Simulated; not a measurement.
# O8Be6Sr2, PBE: a self-consistent calculation at fixed positions

Program: an electronic-structure code (development build), plane waves with its own PAW datasets. The cell is strained, with displaced atoms. It was generated, and needn't be a real material.

## Input

Lengths are in Å, energies in eV and positions fractional. Keys for the starting density, mixing and convergence are left out.

```yaml
crystal:
  lattice:
    - [4.598612, -0.022798, 0.083548]
    - [-2.31905, 4.010917, 0.103326]
    - [0.162331, 0.325537, 9.085695]
  atoms:
    - { symbol: O, position: [0.682296, 0.361388, 0.235418] }
    - { symbol: O, position: [0.332606, 0.685199, 0.752017] }
    - { symbol: Be, position: [0.987343, 0.988048, 0.993764] }
    - { symbol: Be, position: [0.014625, 0.99622, 0.51019] }
    - { symbol: O, position: [0.653363, 0.001674, 0.004961] }
    - { symbol: O, position: [0.346923, 0.329642, 0.505579] }
    - { symbol: O, position: [0.016583, 0.671746, 0.006428] }
    - { symbol: O, position: [0.65493, 0.002916, 0.503948] }
    - { symbol: O, position: [0.32995, 0.352082, 0.997358] }
    - { symbol: O, position: [0.999526, 0.68409, 0.505827] }
    - { symbol: Sr, position: [0.323186, 0.664691, 0.250756] }
    - { symbol: Sr, position: [0.660245, 0.354693, 0.757752] }
    - { symbol: Be, position: [0.298573, 0.620427, 0.568942] }
    - { symbol: Be, position: [0.341002, 0.665398, 0.925368] }
    - { symbol: Be, position: [0.693823, 0.343923, 0.074389] }
    - { symbol: Be, position: [0.674537, 0.338358, 0.435005] }
kpoints:
  mp_grid: { grid: [5, 5, 2], shift: [0.0, 0.0, 0.0] }
magnetization:
  spin_polarized: false
scf:
  occupations: { method: fermi_dirac }
  lower_state_search: "off"
hamiltonian:
  pseudopotentials: { kind: paw }
  xc: pbe
basis:
  ecutwfc: 420
```

## Result

- Free energy: -12206.9838 eV per cell, -762.9365 eV per atom (its zero depends on the PAW datasets)
- Energy extrapolated to zero smearing: -12206.9838 eV per cell
- Valence electrons: 80
- k-points at the start of the run: 26
- Spin: not polarised

Electrons near each atom are the smooth valence density's integral over a sphere (radii in Å: O 0.95, Be 1.31, Sr 1.40). The spheres may overlap, only waves up to 11 Å⁻¹ are summed, and the values aren't ionic charges.

| Atom | Electrons |
|---|---|
| O 1 | 5.80 |
| O 2 | 5.77 |
| Be 3 | 4.37 |
| Be 4 | 5.02 |
| O 5 | 5.86 |
| O 6 | 5.92 |
| O 7 | 5.92 |
| O 8 | 5.82 |
| O 9 | 5.85 |
| O 10 | 5.93 |
| Sr 11 | 8.06 |
| Sr 12 | 8.08 |
| Be 13 | 4.08 |
| Be 14 | 4.89 |
| Be 15 | 4.94 |
| Be 16 | 4.10 |

Long-wave Fourier components of the smooth valence density, as the integral over the cell of the density times exp(-iG·r), in electrons:

| h k l | d, Å | Re | Im |
|---|---|---|---|
| 0 0 1 | 9.063 | 1.01 | 0.46 |
| 0 0 2 | 4.532 | 13.2 | -1.88 |
| 1 -1 0 | 4.004 | -11.8 | -1.59 |
| 0 1 0 | 3.992 | -12.6 | 1.68 |
| 1 0 0 | 3.963 | -11.7 | -0.83 |
| 0 1 1 | 3.755 | -1.32 | 0.41 |
| 1 0 1 | 3.724 | 0.52 | -1.10 |
| 1 -1 -1 | 3.668 | -1.58 | 0.43 |
| 1 -1 1 | 3.656 | -0.83 | 1.88 |
| 0 1 -1 | 3.559 | -1.29 | -0.66 |
| 1 0 -1 | 3.544 | -0.70 | 1.00 |
| 0 1 2 | 3.109 | 10.8 | -0.60 |
| 1 0 2 | 3.088 | 9.55 | -1.01 |
| 0 0 3 | 3.021 | -2.19 | 0.65 |

This state isn't known to be the ground state.
